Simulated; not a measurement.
# In3ZrYb2Sn6, r2SCAN: a self-consistent calculation at fixed positions

Program: an electronic-structure code (development build), plane waves with its own PAW datasets. The cell is a stack of two films. It was generated, and needn't be a real material.

## Input

Lengths are in Å, energies in eV and positions fractional. Keys for the starting density, mixing and convergence are left out.

```yaml
crystal:
  lattice:
    - [4.700114, 0.04076, -0.052988]
    - [-0.04076, -4.451708, -0.077144]
    - [-0.17535, 0.255291, 15.425314]
  atoms:
    - { symbol: In, position: [0.228083, 0.710479, 0.068902] }
    - { symbol: In, position: [0.172898, 0.262731, 0.19565] }
    - { symbol: In, position: [0.739099, 0.736555, 0.200157] }
    - { symbol: Zr, position: [0.69305, 0.131829, 0.075421] }
    - { symbol: Yb, position: [0.560993, 0.057559, 0.563031] }
    - { symbol: Yb, position: [0.586847, 0.990248, 0.892528] }
    - { symbol: Sn, position: [0.054636, 0.497418, 0.550504] }
    - { symbol: Sn, position: [0.064863, 0.554228, 0.879435] }
    - { symbol: Sn, position: [0.55945, 0.526549, 0.380658] }
    - { symbol: Sn, position: [0.555311, 0.462796, 0.724882] }
    - { symbol: Sn, position: [0.058908, 0.991108, 0.382207] }
    - { symbol: Sn, position: [0.066141, 0.011651, 0.728205] }
kpoints:
  mp_grid: { grid: [4, 4, 2], shift: [0.5, 0.0, 0.0] }
magnetization:
  spin_polarized: false
scf:
  occupations: { method: gaussian, width: 0.1649 }
  lower_state_search: standard
hamiltonian:
  pseudopotentials: { kind: paw }
  xc: r2scan
basis:
  ecutwfc: 500
```

## Result

- Free energy: -84874.6444 eV per cell, -7072.8870 eV per atom (its zero depends on the PAW datasets)
- Energy extrapolated to zero smearing: -84874.5903 eV per cell
- Valence electrons: 183
- k-points at the start of the run: 16
- Spin: not polarised

Electrons near each atom are the smooth valence density's integral over a sphere (radii in Å: In 1.40, Zr 1.40, Yb 1.40, Sn 1.40). The spheres may overlap, only waves up to 11 Å⁻¹ are summed, and the values aren't ionic charges.

| Atom | Electrons |
|---|---|
| In 1 | 11.57 |
| In 2 | 11.52 |
| In 3 | 11.58 |
| Zr 4 | 10.08 |
| Yb 5 | 22.02 |
| Yb 6 | 22.08 |
| Sn 7 | 12.21 |
| Sn 8 | 12.26 |
| Sn 9 | 12.12 |
| Sn 10 | 12.22 |
| Sn 11 | 12.13 |
| Sn 12 | 12.19 |

Long-wave Fourier components of the smooth valence density, as its integral over the cell times exp(-iG·r), in electrons:

| h k l | d, Å | Re | Im |
|---|---|---|---|
| 0 0 1 | 15.415 | -0.47 | 11.3 |
| 0 0 2 | 7.708 | 4.38 | -2.98 |
| 0 0 3 | 5.138 | -20.3 | 9.74 |
| 1 0 0 | 4.699 | -13.3 | 8.51 |
| 1 0 -1 | 4.524 | 5.20 | 10.6 |
| 1 0 1 | 4.466 | -2.43 | -11.0 |
| 0 1 0 | 4.449 | 19.4 | 0.15 |
| 0 1 -1 | 4.314 | -2.02 | 2.53 |
| 0 1 1 | 4.236 | 8.90 | 21.0 |
| 1 0 -2 | 4.054 | -7.55 | 2.10 |
| 1 0 2 | 3.971 | -14.4 | 1.42 |
| 0 1 -2 | 3.912 | 21.0 | -0.14 |
| 0 0 4 | 3.854 | -26.2 | -3.49 |
| 0 1 2 | 3.798 | -0.07 | 2.14 |

This state isn't known to be the ground state.
